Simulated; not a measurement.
# Rh2LiO6Ag3, a composed functional: a self-consistent calculation at fixed positions

Program: an electronic-structure code (development build), plane waves with its own PAW datasets. The cell is a known structure type with other elements put in, then strained and with its atoms displaced. It was generated, and needn't be a real material.

## Input

Lengths are in Å, energies in eV and positions fractional. Keys for the starting density, mixing and convergence are left out.

```yaml
crystal:
  lattice:
    - [2.575327, 4.459973, -0.005279]
    - [2.577003, -4.460943, 0.003987]
    - [1.744545, 0.006115, -6.195915]
  atoms:
    - { symbol: Rh, position: [0.334524, 0.679697, 0.995687] }
    - { symbol: Rh, position: [0.683436, 0.346675, 0.983164] }
    - { symbol: Li, position: [0.995416, 0.984018, 0.99892] }
    - { symbol: O, position: [0.379512, 0.381773, 0.833205] }
    - { symbol: O, position: [0.591294, 0.595514, 0.154901] }
    - { symbol: O, position: [0.737526, 0.077982, 0.836594] }
    - { symbol: O, position: [0.915409, 0.260548, 0.182497] }
    - { symbol: O, position: [0.259721, 0.915091, 0.170978] }
    - { symbol: O, position: [0.074068, 0.735481, 0.838346] }
    - { symbol: Ag, position: [0.829962, 0.178407, 0.501664] }
    - { symbol: Ag, position: [0.193599, 0.834407, 0.493834] }
    - { symbol: Ag, position: [0.490835, 0.479043, 0.479972] }
kpoints:
  mp_grid: { grid: [4, 4, 3], shift: [0.5, 0.5, 0.5] }
magnetization:
  spin_polarized: false
scf:
  occupations: { method: fermi_dirac }
  lower_state_search: "off"
hamiltonian:
  pseudopotentials: { kind: paw }
  xc: { exchange: r2scan, correlation: pbe }
basis:
  ecutwfc: 500
```

## Result

- Free energy: -39250.7470 eV per cell, -3270.8956 eV per atom (its zero depends on the PAW datasets)
- Energy extrapolated to zero smearing: -39250.6058 eV per cell
- Valence electrons: 130
- k-points at the start of the run: 24
- Spin: not polarised

Electrons near each atom are the smooth valence density's integral over a sphere (radii in Å: Rh 1.40, Li 1.40, O 0.95, Ag 1.40). The spheres may overlap, only waves up to 11 Å⁻¹ are summed, and the values aren't ionic charges.

| Atom | Electrons |
|---|---|
| Rh 1 | 16.94 |
| Rh 2 | 16.85 |
| Li 3 | 3.99 |
| O 4 | 5.67 |
| O 5 | 5.77 |
| O 6 | 5.76 |
| O 7 | 5.69 |
| O 8 | 5.74 |
| O 9 | 5.77 |
| Ag 10 | 18.24 |
| Ag 11 | 18.17 |
| Ag 12 | 18.13 |

Long-wave Fourier components of the smooth valence density, as its integral over the cell times exp(-iG·r), in electrons:

| h k l | d, Å | Re | Im |
|---|---|---|---|
| 0 0 1 | 6.196 | -1.68 | -0.90 |
| 1 -1 0 | 4.460 | -16.4 | -0.89 |
| 0 1 0 | 4.336 | -11.5 | -1.72 |
| 1 0 0 | 4.333 | -12.1 | -1.56 |
| 1 0 1 | 4.029 | -8.20 | 3.43 |
| 0 1 1 | 4.027 | -8.04 | 5.15 |
| 1 -1 1 | 3.623 | -7.27 | -1.82 |
| 1 -1 -1 | 3.616 | -7.89 | 1.44 |
| 0 1 -1 | 3.214 | -10.4 | 3.07 |
| 1 0 -1 | 3.210 | -5.51 | 1.02 |
| 0 0 2 | 3.098 | 47.9 | 7.38 |
| 1 0 2 | 2.863 | -9.44 | -3.35 |
| 0 1 2 | 2.860 | -6.94 | -2.99 |
| 1 1 1 | 2.553 | -27.3 | -3.33 |

This state isn't known to be the ground state.
